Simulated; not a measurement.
# Tl3Pd3Gd3, r2SCAN: a self-consistent calculation at fixed positions

Program: an electronic-structure code (development build), plane waves with its own PAW datasets. The cell is strained, with displaced atoms. It was generated, and needn't be a real material.

## Input

Lengths are in Å, energies in eV and positions fractional. Keys for the starting density, mixing and convergence are left out.

```yaml
crystal:
  lattice:
    - [3.789105, 6.725115, 0.01282]
    - [-3.842966, 6.756212, -0.068027]
    - [0.039632, -0.015625, 3.783144]
  atoms:
    - { symbol: Tl, position: [0.250587, 0.748257, 0.989367] }
    - { symbol: Tl, position: [0.752138, 0.003678, 0.985566] }
    - { symbol: Tl, position: [0.997958, 0.252631, 0.989603] }
    - { symbol: Pd, position: [0.989347, 0.996649, 0.495197], spin: 1.0 }
    - { symbol: Pd, position: [0.314663, 0.343104, 0.991789], spin: 1.0 }
    - { symbol: Pd, position: [0.652832, 0.679025, 0.00709], spin: 1.0 }
    - { symbol: Gd, position: [0.589809, 0.417435, 0.520501], spin: 7.0 }
    - { symbol: Gd, position: [0.424212, 0.988163, 0.506152], spin: 7.0 }
    - { symbol: Gd, position: [0.992317, 0.590466, 0.491361], spin: 7.0 }
kpoints:
  mp_grid: { grid: [3, 3, 5], shift: [0.0, 0.0, 0.0] }
magnetization:
  spin_polarized: true
scf:
  occupations: { method: fermi_dirac, width: 0.0386 }
hamiltonian:
  pseudopotentials: { kind: paw }
  xc: r2scan
basis:
  ecutwfc: 500
```

## Result

- Free energy: -83377.3971 eV per cell, -9264.1552 eV per atom (its zero depends on the PAW datasets)
- Energy extrapolated to zero smearing: -83377.3886 eV per cell
- Valence electrons: 147
- k-points at the start of the run: 23
- Spin: collinear
- Total spin moment of the cell: about 22.5 μB

Electrons near each atom are the smooth valence density's integral over a sphere (radii in Å: Tl 1.40, Pd 1.40, Gd 1.40). The spheres may overlap, only waves up to 11 Å⁻¹ are summed, and the values aren't ionic charges. The spin moments are the program's own, from other spheres that don't overlap.

| Atom | Electrons | Spin moment, μB |
|---|---|---|
| Tl 1 | 11.53 | 0.01 |
| Tl 2 | 11.55 | 0.01 |
| Tl 3 | 11.49 | 0.01 |
| Pd 4 | 17.56 | 0.04 |
| Pd 5 | 17.38 | -0.02 |
| Pd 6 | 17.46 | -0.01 |
| Gd 7 | 15.69 | 7.13 |
| Gd 8 | 15.71 | 7.09 |
| Gd 9 | 15.71 | 7.12 |

Long-wave Fourier components of the smooth valence density, as its integral over the cell times exp(-iG·r), in electrons:

| h k l | d, Å | Re | Im |
|---|---|---|---|
| 1 1 0 | 6.740 | -0.40 | -0.17 |
| 0 1 0 | 6.663 | 0.01 | 3.05 |
| 1 0 0 | 6.618 | 0.31 | 1.56 |
| 1 2 0 | 3.886 | 17.4 | -5.96 |
| 2 1 0 | 3.859 | 17.4 | 12.3 |
| 1 -1 0 | 3.815 | 15.9 | -0.17 |
| 0 0 1 | 3.782 | 2.51 | 3.00 |
| 2 2 0 | 3.370 | 15.3 | 1.52 |
| 0 2 0 | 3.332 | 13.6 | 3.21 |
| 0 1 -1 | 3.321 | -11.7 | -0.82 |
| 1 1 -1 | 3.310 | -9.01 | -2.38 |
| 2 0 0 | 3.309 | 14.3 | -0.47 |
| 1 0 1 | 3.304 | -8.54 | -5.41 |
| 1 1 1 | 3.287 | -10.2 | 0.99 |

This state isn't known to be the ground state.
